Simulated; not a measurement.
# Si4Nd2Ni2, PBE +U: a self-consistent calculation at fixed positions

Program: an electronic-structure code (development build), plane waves with its own PAW datasets. The cell is a known structure type with other elements put in, at an estimated volume. It was generated, and needn't be a real material.

## Input

Lengths are in Å, energies in eV and positions fractional. Keys for the starting density, mixing and convergence are left out.

```yaml
crystal:
  lattice:
    - [4.44581695, 0.0, 0.0]
    - [0.0, 4.03042865, 0.0]
    - [-1.73962708, 0.0, 8.02573531]
  atoms:
    - { symbol: Si, position: [0.03642, 0.25, 0.09074] }
    - { symbol: Si, position: [0.96358, 0.75, 0.90926] }
    - { symbol: Si, position: [0.66571, 0.25, 0.49133] }
    - { symbol: Si, position: [0.33429, 0.75, 0.50867] }
    - { symbol: Nd, position: [0.41301, 0.25, 0.79904], spin: 3.0 }
    - { symbol: Nd, position: [0.58699, 0.75, 0.20096], spin: 3.0 }
    - { symbol: Ni, position: [0.11787, 0.25, 0.38695], spin: 2.0 }
    - { symbol: Ni, position: [0.88213, 0.75, 0.61305], spin: 2.0 }
kpoints:
  mp_grid: { grid: [4, 5, 3], shift: [0.5, 0.5, 0.5] }
magnetization:
  spin_polarized: true
scf:
  occupations: { method: fermi_dirac, width: 0.0791 }
hamiltonian:
  pseudopotentials: { kind: paw }
  xc: pbe
  hubbard:
    projectors: all-electron-ortho-atomic
    sites:
      - { species: Nd, l: f, u_eff: 6.94 }
      - { species: Ni, l: d, u_eff: 2.14 }
basis:
  ecutwfc: 420
```

## Result

- Free energy: -28887.0946 eV per cell, -3610.8868 eV per atom (its zero depends on the PAW datasets)
- Energy extrapolated to zero smearing: -28887.0565 eV per cell
- Valence electrons: 80
- k-points at the start of the run: 30 (the crystal's symmetry wasn't imposed)
- Spin: collinear
- Total spin moment of the cell: about 6.3 μB

Electrons near each atom are the smooth valence density's integral over a sphere (radii in Å: Si 1.40, Nd 1.40, Ni 1.38). The spheres may overlap, only waves up to 11 Å⁻¹ are summed, and the values aren't ionic charges. The spin moments are the program's own, from other spheres that don't overlap.

| Atom | Electrons | Spin moment, μB |
|---|---|---|
| Si 1 | 3.40 | -0.01 |
| Si 2 | 3.40 | -0.01 |
| Si 3 | 3.65 | -0.01 |
| Si 4 | 3.65 | -0.01 |
| Nd 5 | 11.48 | 3.02 |
| Nd 6 | 11.48 | 3.02 |
| Ni 7 | 17.98 | 0.02 |
| Ni 8 | 17.98 | 0.02 |

Long-wave Fourier components of the smooth valence density, as the integral over the cell of the density times exp(-iG·r), in electrons:

| h k l | d, Å | Re | Im |
|---|---|---|---|
| 0 0 1 | 8.026 | -19.7 | 0.00 |
| 1 0 0 | 4.345 | 9.18 | 0.00 |
| 1 0 -1 | 4.213 | -11.6 | 0.00 |
| 0 0 2 | 4.013 | -4.22 | 0.00 |
| 0 1 1 | 3.602 | -6.13 | 0.00 |
| 0 1 -1 | 3.602 | 6.13 | 0.00 |
| 1 0 1 | 3.521 | -21.7 | 0.00 |
| 1 0 -2 | 3.319 | -9.56 | 0.00 |
| 1 1 0 | 2.955 | -23.6 | 0.00 |
| 1 -1 0 | 2.955 | 23.6 | 0.00 |
| 1 1 -1 | 2.912 | 33.8 | 0.00 |
| 1 -1 -1 | 2.912 | -33.8 | 0.00 |
| 0 1 2 | 2.844 | 31.7 | 0.00 |
| 0 1 -2 | 2.844 | -31.7 | 0.00 |

This state isn't known to be the ground state. An open f shell has many self-consistent states, and a run often ends in a higher one.
